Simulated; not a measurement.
# ZnBrBi2O4, a composed functional: a self-consistent calculation at fixed positions

Program: an electronic-structure code (development build), plane waves with its own PAW datasets. The cell is a known structure type with other elements put in, at an estimated volume. It was generated, and needn't be a real material.

## Input

Lengths are in Å, energies in eV and positions fractional. Keys for the starting density, mixing and convergence are left out.

```yaml
crystal:
  lattice:
    - [3.790522, 0.0, 0.0]
    - [0.0, 3.790522, 0.0]
    - [0.0, 0.0, 8.950753]
  atoms:
    - { symbol: Zn, position: [0.0, 0.0, 0.0] }
    - { symbol: Br, position: [0.0, 0.0, 0.5] }
    - { symbol: Bi, position: [0.5, 0.5, 0.7277] }
    - { symbol: Bi, position: [0.5, 0.5, 0.2723] }
    - { symbol: O, position: [0.5, 0.0, 0.85] }
    - { symbol: O, position: [0.0, 0.5, 0.85] }
    - { symbol: O, position: [0.5, 0.0, 0.15] }
    - { symbol: O, position: [0.0, 0.5, 0.15] }
kpoints:
  mp_grid: { grid: [5, 5, 2], shift: [0.5, 0.5, 0.5] }
magnetization:
  spin_polarized: false
scf:
  occupations: { method: gaussian, width: 0.1403 }
  lower_state_search: "off"
hamiltonian:
  pseudopotentials: { kind: paw }
  xc: { exchange: r2scan, correlation: pbe }
basis:
  ecutwfc: 500
```

## Result

- Free energy: -33208.9993 eV per cell, -4151.1249 eV per atom (its zero depends on the PAW datasets)
- Energy extrapolated to zero smearing: -33208.9714 eV per cell
- Valence electrons: 73
- k-points at the start of the run: 6
- Spin: not polarised

Electrons near each atom are the smooth valence density's integral over a sphere (radii in Å: Zn 1.40, Br 1.40, Bi 1.40, O 0.95). The spheres may overlap, only waves up to 11 Å⁻¹ are summed, and the values aren't ionic charges.

| Atom | Electrons |
|---|---|
| Zn 1 | 10.90 |
| Br 2 | 6.14 |
| Bi 3 | 12.78 |
| Bi 4 | 12.78 |
| O 5 | 5.66 |
| O 6 | 5.66 |
| O 7 | 5.66 |
| O 8 | 5.66 |

Long-wave Fourier components of the smooth valence density, as its integral over the cell times exp(-iG·r), in electrons:

| h k l | d, Å | Re | Im |
|---|---|---|---|
| 0 0 1 | 8.951 | 15.0 | 0.00 |
| 0 0 2 | 4.475 | -12.5 | 0.00 |
| 0 1 0 | 3.791 | -5.73 | 0.00 |
| 1 0 0 | 3.791 | -5.73 | 0.00 |
| 0 1 1 | 3.490 | 8.00 | 0.00 |
| 0 1 -1 | 3.490 | 8.00 | 0.00 |
| 1 0 1 | 3.490 | 8.00 | 0.00 |
| 1 0 -1 | 3.490 | 8.00 | 0.00 |
| 0 0 3 | 2.984 | -5.12 | 0.00 |
| 0 1 2 | 2.893 | 25.3 | 0.00 |
| 0 1 -2 | 2.893 | 25.3 | 0.00 |
| 1 0 2 | 2.893 | 25.3 | 0.00 |
| 1 0 -2 | 2.893 | 25.3 | 0.00 |
| 1 1 0 | 2.680 | 7.34 | 0.00 |

This state isn't known to be the ground state.
